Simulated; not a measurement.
# Li2Au2Sn2, PBE: a self-consistent calculation at fixed positions

Program: an electronic-structure code (development build), plane waves with its own PAW datasets. The cell is disordered. It was generated, and needn't be a real material.

## Input

Lengths are in Å, energies in eV and positions fractional. Keys for the starting density, mixing and convergence are left out.

```yaml
crystal:
  lattice:
    - [5.011405, 0.672105, -0.66684]
    - [-0.672617, 4.561748, -0.277296]
    - [0.892121, 0.145907, 4.853287]
  atoms:
    - { symbol: Li, position: [0.046867, 0.723522, 0.094879] }
    - { symbol: Li, position: [0.1549, 0.84212, 0.5979] }
    - { symbol: Au, position: [0.343434, 0.35748, 0.774835] }
    - { symbol: Au, position: [0.840524, 0.21283, 0.89263] }
    - { symbol: Sn, position: [0.430351, 0.158376, 0.256049] }
    - { symbol: Sn, position: [0.662723, 0.699078, 0.479341] }
kpoints:
  mp_grid: { grid: [4, 4, 4], shift: [0.5, 0.5, 0.5] }
magnetization:
  spin_polarized: false
scf:
  occupations: { method: fermi_dirac }
  lower_state_search: "off"
hamiltonian:
  pseudopotentials: { kind: paw }
  xc: pbe
basis:
  ecutwfc: 420
```

## Result

- Free energy: -38757.0547 eV per cell, -6459.5091 eV per atom (its zero depends on the PAW datasets)
- Energy extrapolated to zero smearing: -38757.0258 eV per cell
- Valence electrons: 72
- k-points at the start of the run: 32
- Spin: not polarised

Electrons near each atom are the smooth valence density's integral over a sphere (radii in Å: Li 1.40, Au 1.40, Sn 1.40). The spheres may overlap, only waves up to 11 Å⁻¹ are summed, and the values aren't ionic charges.

| Atom | Electrons |
|---|---|
| Li 1 | 2.81 |
| Li 2 | 3.05 |
| Au 3 | 18.05 |
| Au 4 | 17.89 |
| Sn 5 | 12.43 |
| Sn 6 | 12.34 |

Long-wave Fourier components of the smooth valence density, as its integral over the cell times exp(-iG·r), in electrons:

| h k l | d, Å | Re | Im |
|---|---|---|---|
| 1 0 0 | 5.093 | -12.6 | 2.34 |
| 0 0 1 | 4.922 | 3.29 | 12.9 |
| 0 1 0 | 4.612 | -2.64 | -21.4 |
| 1 0 1 | 3.636 | 12.1 | 6.16 |
| 0 1 -1 | 3.464 | -9.09 | -9.62 |
| 1 0 -1 | 3.450 | 8.29 | -5.37 |
| 1 -1 0 | 3.422 | 9.85 | 0.05 |
| 1 1 0 | 3.415 | -2.94 | 7.91 |
| 0 1 1 | 3.275 | 13.7 | -28.4 |
| 1 -1 1 | 2.917 | -25.8 | 11.5 |
| 1 1 -1 | 2.814 | 15.4 | -5.41 |
| 1 1 1 | 2.798 | 7.62 | 17.1 |
| 1 -1 -1 | 2.714 | 1.46 | -1.16 |
| 2 0 0 | 2.546 | -5.87 | 14.9 |

This state isn't known to be the ground state.
